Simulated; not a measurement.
# Mo4Se8Ga, a composed functional: a self-consistent calculation at fixed positions

Program: an electronic-structure code (development build), plane waves with its own PAW datasets. The cell matches entry 4003975 of the Crystallography Open Database, at 0.976 times its volume per atom.

## Input

Lengths are in Å, energies in eV and positions fractional. Keys for the starting density, mixing and convergence are left out.

```yaml
crystal:
  lattice:
    - [-3.58034892, 3.5498845, 5.04210575]
    - [3.58034892, -3.5498845, 5.04210575]
    - [3.58034892, 3.5498845, -5.04210575]
  atoms:
    - { symbol: Mo, position: [0.699, 0.893, 0.806] }
    - { symbol: Mo, position: [0.087, 0.893, 0.194] }
    - { symbol: Mo, position: [0.098, 0.888, 0.79] }
    - { symbol: Mo, position: [0.098, 0.308, 0.21] }
    - { symbol: Se, position: [0.4036, 0.14, 0.2636] }
    - { symbol: Se, position: [0.8764, 0.14, 0.7364] }
    - { symbol: Se, position: [0.863, 0.144, 0.281] }
    - { symbol: Se, position: [0.863, 0.582, 0.719] }
    - { symbol: Se, position: [0.9174, 0.637, 0.2804] }
    - { symbol: Se, position: [0.3566, 0.637, 0.7196] }
    - { symbol: Se, position: [0.369, 0.646, 0.277] }
    - { symbol: Se, position: [0.369, 0.092, 0.723] }
    - { symbol: Ga, position: [0.5, 0.5, 0.0] }
kpoints:
  mp_grid: { grid: [3, 3, 4], shift: [0.0, 0.5, 0.0] }
magnetization:
  spin_polarized: false
scf:
  occupations: { method: fermi_dirac }
  lower_state_search: "off"
hamiltonian:
  pseudopotentials: { kind: paw }
  xc: { exchange: r2scan, correlation: pbe }
basis:
  ecutwfc: 500
```

## Result

- Free energy: -67488.1623 eV per cell, -5191.3971 eV per atom (its zero depends on the PAW datasets)
- Energy extrapolated to zero smearing: -67488.0728 eV per cell
- Valence electrons: 197
- k-points at the start of the run: 19
- Spin: not polarised

Electrons near each atom are the smooth valence density's integral over a sphere (radii in Å: Mo 1.40, Se 1.40, Ga 1.40). The spheres may overlap, only waves up to 11 Å⁻¹ are summed, and the values aren't ionic charges.

| Atom | Electrons |
|---|---|
| Mo 1 | 12.82 |
| Mo 2 | 12.82 |
| Mo 3 | 12.87 |
| Mo 4 | 12.87 |
| Se 5 | 15.33 |
| Se 6 | 15.33 |
| Se 7 | 15.38 |
| Se 8 | 15.38 |
| Se 9 | 15.29 |
| Se 10 | 15.29 |
| Se 11 | 15.22 |
| Se 12 | 15.22 |
| Ga 13 | 12.20 |

Long-wave Fourier components of the smooth valence density, as its integral over the cell times exp(-iG·r), in electrons:

| h k l | d, Å | Re | Im |
|---|---|---|---|
| 0 1 0 | 5.838 | 11.0 | 10.2 |
| 1 0 -1 | 5.838 | 11.0 | 10.2 |
| 0 1 -1 | 5.805 | 15.2 | -9.95 |
| 1 0 0 | 5.805 | 15.2 | -9.95 |
| 1 1 -1 | 5.042 | 8.08 | 1.11 |
| 0 0 1 | 5.042 | 6.84 | 0.00 |
| 1 -1 0 | 5.042 | 6.84 | 0.00 |
| 1 -1 -1 | 3.580 | 15.1 | 0.00 |
| 0 2 -1 | 3.565 | 14.7 | -0.27 |
| 1 1 0 | 3.565 | 14.7 | -0.27 |
| 2 0 -1 | 3.565 | 14.7 | -0.27 |
| 1 1 -2 | 3.565 | 14.7 | -0.27 |
| 1 -1 1 | 3.550 | 16.2 | 0.00 |
| 0 1 1 | 3.047 | -13.6 | 9.38 |

This state isn't known to be the ground state.
